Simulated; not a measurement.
# Cr2Br2, a composed functional: a self-consistent calculation at fixed positions

Program: an electronic-structure code (development build), plane waves with its own PAW datasets. The cell is a known structure type with other elements put in, at an estimated volume. It was generated, and needn't be a real material.

## Input

Lengths are in Å, energies in eV and positions fractional. Keys for the starting density, mixing and convergence are left out.

```yaml
crystal:
  lattice:
    - [3.815351, 0.0, 0.0]
    - [-1.907676, 3.304196, 0.0]
    - [0.0, 0.0, 6.367034]
  atoms:
    - { symbol: Cr, position: [0.0, 0.0, 0.0] }
    - { symbol: Cr, position: [0.0, 0.0, 0.5] }
    - { symbol: Br, position: [0.33333, 0.66667, 0.25] }
    - { symbol: Br, position: [0.66666, 0.33333, 0.75] }
kpoints:
  mp_grid: { grid: [5, 5, 3], shift: [0.0, 0.0, 0.5] }
magnetization:
  spin_polarized: false
scf:
  occupations: { method: gaussian, width: 0.0753 }
  lower_state_search: "off"
hamiltonian:
  pseudopotentials: { kind: paw }
  xc: { exchange: rpw86, correlation: lyp }
basis:
  ecutwfc: 420
```

## Result

- Free energy: -12434.0911 eV per cell, -3108.5228 eV per atom (its zero depends on the PAW datasets)
- Energy extrapolated to zero smearing: -12434.0727 eV per cell
- Valence electrons: 42
- k-points at the start of the run: 10
- Spin: not polarised

Electrons near each atom are the smooth valence density's integral over a sphere (radii in Å: Cr 1.40, Br 1.40). The spheres may overlap, only waves up to 11 Å⁻¹ are summed, and the values aren't ionic charges.

| Atom | Electrons |
|---|---|
| Cr 1 | 13.07 |
| Cr 2 | 13.07 |
| Br 3 | 6.20 |
| Br 4 | 6.20 |

Long-wave Fourier components of the smooth valence density, as its integral over the cell times exp(-iG·r), in electrons:

| h k l | d, Å | Re | Im |
|---|---|---|---|
| 0 1 0 | 3.304 | 16.7 | 0.00 |
| 1 0 0 | 3.304 | 16.7 | 0.00 |
| 1 -1 0 | 3.304 | 16.7 | 0.00 |
| 0 0 2 | 3.183 | 13.3 | 0.00 |
| 0 1 1 | 2.933 | 4.67 | 0.00 |
| 0 1 -1 | 2.933 | -4.67 | 0.00 |
| 1 0 1 | 2.933 | -4.67 | 0.00 |
| 1 0 -1 | 2.933 | 4.67 | 0.00 |
| 1 -1 1 | 2.933 | 4.67 | 0.00 |
| 1 -1 -1 | 2.933 | -4.67 | 0.00 |
| 0 1 2 | 2.293 | 16.8 | 0.00 |
| 0 1 -2 | 2.293 | 16.8 | 0.00 |
| 1 0 2 | 2.293 | 16.8 | 0.00 |
| 1 0 -2 | 2.293 | 16.8 | 0.00 |

This state isn't known to be the ground state.
